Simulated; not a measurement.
# Sm2O8V2, LDA: a self-consistent calculation at fixed positions

Program: an electronic-structure code (development build), plane waves with its own PAW datasets. The cell is a known structure type with other elements put in, at an estimated volume. It was generated, and needn't be a real material.

## Input

Lengths are in Å, energies in eV and positions fractional. Keys for the starting density, mixing and convergence are left out.

```yaml
crystal:
  lattice:
    - [-3.59650594, 3.59650594, 3.16126325]
    - [3.59650594, -3.59650594, 3.16126325]
    - [3.59650594, 3.59650594, -3.16126325]
  atoms:
    - { symbol: Sm, position: [0.875, 0.125, 0.75] }
    - { symbol: Sm, position: [0.125, 0.875, 0.25] }
    - { symbol: O, position: [0.634, 0.197, 0.437] }
    - { symbol: O, position: [0.197, 0.26, 0.563] }
    - { symbol: O, position: [0.26, 0.197, 0.063] }
    - { symbol: O, position: [0.197, 0.634, 0.937] }
    - { symbol: O, position: [0.366, 0.803, 0.563] }
    - { symbol: O, position: [0.803, 0.366, 0.063] }
    - { symbol: O, position: [0.74, 0.803, 0.937] }
    - { symbol: O, position: [0.803, 0.74, 0.437] }
    - { symbol: V, position: [0.625, 0.375, 0.25] }
    - { symbol: V, position: [0.375, 0.625, 0.75] }
kpoints:
  mp_grid: { grid: [4, 4, 4], shift: [0.5, 0.5, 0.5] }
magnetization:
  spin_polarized: false
scf:
  occupations: { method: gaussian, width: 0.0851 }
  lower_state_search: "off"
hamiltonian:
  pseudopotentials: { kind: paw }
  xc: lda
basis:
  ecutwfc: 420
```

## Result

- Free energy: -26265.4469 eV per cell, -2188.7872 eV per atom (its zero depends on the PAW datasets)
- Energy extrapolated to zero smearing: -26265.2805 eV per cell
- Valence electrons: 106
- k-points at the start of the run: 11
- Spin: not polarised

Electrons near each atom are the smooth valence density's integral over a sphere (radii in Å: Sm 1.40, O 0.95, V 1.40). The spheres may overlap, only waves up to 11 Å⁻¹ are summed, and the values aren't ionic charges.

| Atom | Electrons |
|---|---|
| Sm 1 | 13.78 |
| Sm 2 | 13.78 |
| O 3 | 5.67 |
| O 4 | 5.67 |
| O 5 | 5.67 |
| O 6 | 5.67 |
| O 7 | 5.67 |
| O 8 | 5.67 |
| O 9 | 5.67 |
| O 10 | 5.67 |
| V 11 | 14.31 |
| V 12 | 14.31 |

Long-wave Fourier components of the smooth valence density, as its integral over the cell times exp(-iG·r), in electrons:

| h k l | d, Å | Re | Im |
|---|---|---|---|
| 0 1 0 | 4.749 | 1.39 | 0.00 |
| 0 1 -1 | 4.749 | -1.39 | 0.00 |
| 1 0 0 | 4.749 | 1.39 | 0.00 |
| 1 0 -1 | 4.749 | 1.39 | 0.00 |
| 1 -1 1 | 3.596 | -44.2 | 0.00 |
| 1 -1 -1 | 3.596 | 44.2 | 0.00 |
| 0 1 1 | 2.867 | -9.82 | 0.00 |
| 0 1 -2 | 2.867 | 9.82 | 0.00 |
| 1 0 1 | 2.867 | 9.82 | 0.00 |
| 1 0 -2 | 2.867 | 9.82 | 0.00 |
| 1 -2 0 | 2.867 | 9.82 | 0.00 |
| 1 -2 1 | 2.867 | 9.82 | 0.00 |
| 2 -1 0 | 2.867 | 9.82 | 0.00 |
| 2 -1 -1 | 2.867 | -9.82 | 0.00 |

This state isn't known to be the ground state.
